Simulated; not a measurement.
# Si4La2, a composed functional: a self-consistent calculation at fixed positions

Program: an electronic-structure code (development build), plane waves with its own PAW datasets. The cell matches entry 1537880 of the Crystallography Open Database, at 1.026 times its volume per atom.

## Input

Lengths are in Å, energies in eV and positions fractional. Keys for the starting density, mixing and convergence are left out.

```yaml
crystal:
  lattice:
    - [0.0, 4.318262, 0.0]
    - [4.318262, 0.0, 0.0]
    - [2.159131, 2.159131, -6.934839]
  atoms:
    - { symbol: Si, position: [0.416, 0.416, 0.168] }
    - { symbol: Si, position: [0.166, 0.666, 0.668] }
    - { symbol: Si, position: [0.334, 0.834, 0.332] }
    - { symbol: Si, position: [0.584, 0.584, 0.832] }
    - { symbol: La, position: [0.0, 0.0, 0.0] }
    - { symbol: La, position: [0.75, 0.25, 0.5] }
kpoints:
  mp_grid: { grid: [3, 3, 2], shift: [0, 0, 0] }
magnetization:
  spin_polarized: false
scf:
  occupations: { method: fermi_dirac, width: 0.0491 }
hamiltonian:
  pseudopotentials: { kind: paw }
  xc:
    exchange: hjs_pbesol
    correlation: pbesol
    exx: { coeff: 0.215, omega: 0.229 }
basis:
  ecutwfc: 420
```

## Result

The hybrid ran on the mesh above. Its free energy and density were then corrected to a 5×5×3 mesh, by adding the change that a PBEsol run showed between the two meshes.

- Free energy: -14877.5787 eV per cell, -2479.5964 eV per atom (its zero depends on the PAW datasets)
- Valence electrons: 38
- k-points at the start of the run: 8
- Spin: not polarised

Electrons near each atom are the smooth valence density's integral over a sphere (radii in Å: Si 1.40, La 1.40). The spheres may overlap, only waves up to 11 Å⁻¹ are summed, and the values aren't ionic charges.

| Atom | Electrons |
|---|---|
| Si 1 | 3.50 |
| Si 2 | 3.50 |
| Si 3 | 3.50 |
| Si 4 | 3.50 |
| La 5 | 8.22 |
| La 6 | 8.22 |

Long-wave Fourier components of the smooth valence density, as its integral over the cell times exp(-iG·r), in electrons:

| h k l | d, Å | Re | Im |
|---|---|---|---|
| 0 1 0 | 4.123 | 2.60 | -2.60 |
| 0 1 1 | 4.123 | 2.61 | 2.61 |
| 1 0 0 | 4.123 | 2.60 | 2.60 |
| 1 0 1 | 4.123 | 2.61 | -2.61 |
| 0 0 2 | 3.467 | 6.72 | 0.00 |
| 0 1 2 | 3.156 | 4.28 | -4.28 |
| 0 1 -1 | 3.156 | 4.28 | 4.28 |
| 1 0 2 | 3.156 | 4.28 | 4.28 |
| 1 0 -1 | 3.156 | 4.28 | -4.28 |
| 1 1 0 | 2.795 | 8.53 | 0.00 |
| 1 1 2 | 2.795 | 8.54 | 0.00 |
| 1 -1 1 | 2.795 | 8.52 | 0.00 |
| 1 -1 -1 | 2.795 | 8.52 | 0.00 |
| 0 1 3 | 2.334 | 2.89 | 2.89 |

This state isn't known to be the ground state.
